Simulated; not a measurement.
# I2Br4Cs2Pd, r2SCAN: a self-consistent calculation at fixed positions

Program: an electronic-structure code (development build), plane waves with its own PAW datasets. The cell is a known structure type with other elements put in, then strained and with its atoms displaced. It was generated, and needn't be a real material.

## Input

Lengths are in Å, energies in eV and positions fractional. Keys for the starting density, mixing and convergence are left out.

```yaml
crystal:
  lattice:
    - [-4.13576, 4.159628, 4.566176]
    - [4.052644, -4.143036, 4.475834]
    - [4.136527, 4.143803, -4.551143]
  atoms:
    - { symbol: I, position: [0.383566, 0.380189, 0.05125] }
    - { symbol: I, position: [0.663601, 0.653171, 0.986168] }
    - { symbol: Br, position: [0.224253, 0.215987, 0.411631] }
    - { symbol: Br, position: [0.197815, 0.763634, 0.977644] }
    - { symbol: Br, position: [0.821533, 0.798246, 0.631358] }
    - { symbol: Br, position: [0.826306, 0.213099, 0.039567] }
    - { symbol: Cs, position: [0.7509, 0.226548, 0.531148] }
    - { symbol: Cs, position: [0.273081, 0.772478, 0.492339] }
    - { symbol: Pd, position: [0.989764, 0.018033, 0.990319] }
kpoints:
  mp_grid: { grid: [3, 3, 3], shift: [0.0, 0.0, 0.5] }
magnetization:
  spin_polarized: false
scf:
  occupations: { method: methfessel_paxton, width: 0.0316 }
  lower_state_search: "off"
hamiltonian:
  pseudopotentials: { kind: paw }
  xc: r2scan
basis:
  ecutwfc: 500
```

## Result

- Free energy: -44592.7264 eV per cell, -4954.7474 eV per atom (its zero depends on the PAW datasets)
- Energy extrapolated to zero smearing: -44592.7264 eV per cell
- Valence electrons: 98
- k-points at the start of the run: 14
- Spin: not polarised

Electrons near each atom are the smooth valence density's integral over a sphere (radii in Å: I 1.40, Br 1.40, Cs 1.40, Pd 1.40). The spheres may overlap, only waves up to 11 Å⁻¹ are summed, and the values aren't ionic charges.

| Atom | Electrons |
|---|---|
| I 1 | 15.02 |
| I 2 | 15.01 |
| Br 3 | 6.15 |
| Br 4 | 6.09 |
| Br 5 | 6.48 |
| Br 6 | 6.47 |
| Cs 7 | 6.68 |
| Cs 8 | 6.68 |
| Pd 9 | 17.88 |

Long-wave Fourier components of the smooth valence density, as the integral over the cell of the density times exp(-iG·r), in electrons:

| h k l | d, Å | Re | Im |
|---|---|---|---|
| 1 0 0 | 6.127 | 4.33 | 2.93 |
| 1 0 -1 | 6.125 | 11.4 | 0.36 |
| 0 1 -1 | 6.104 | 6.58 | -2.18 |
| 0 1 0 | 6.014 | 3.32 | 0.25 |
| 0 0 1 | 5.831 | 33.6 | -0.86 |
| 1 -1 0 | 5.830 | 33.4 | 2.83 |
| 1 1 -1 | 4.520 | 13.9 | -0.34 |
| 1 -1 1 | 4.152 | 34.5 | 0.68 |
| 1 -1 -1 | 4.094 | 32.3 | 3.89 |
| 2 0 -1 | 3.600 | 13.3 | 1.38 |
| 1 1 -2 | 3.591 | 9.64 | -1.09 |
| 1 1 0 | 3.554 | 18.0 | 0.95 |
| 0 2 -1 | 3.546 | 12.7 | -3.36 |
| 2 -1 0 | 3.440 | -4.73 | 6.47 |

This state isn't known to be the ground state.
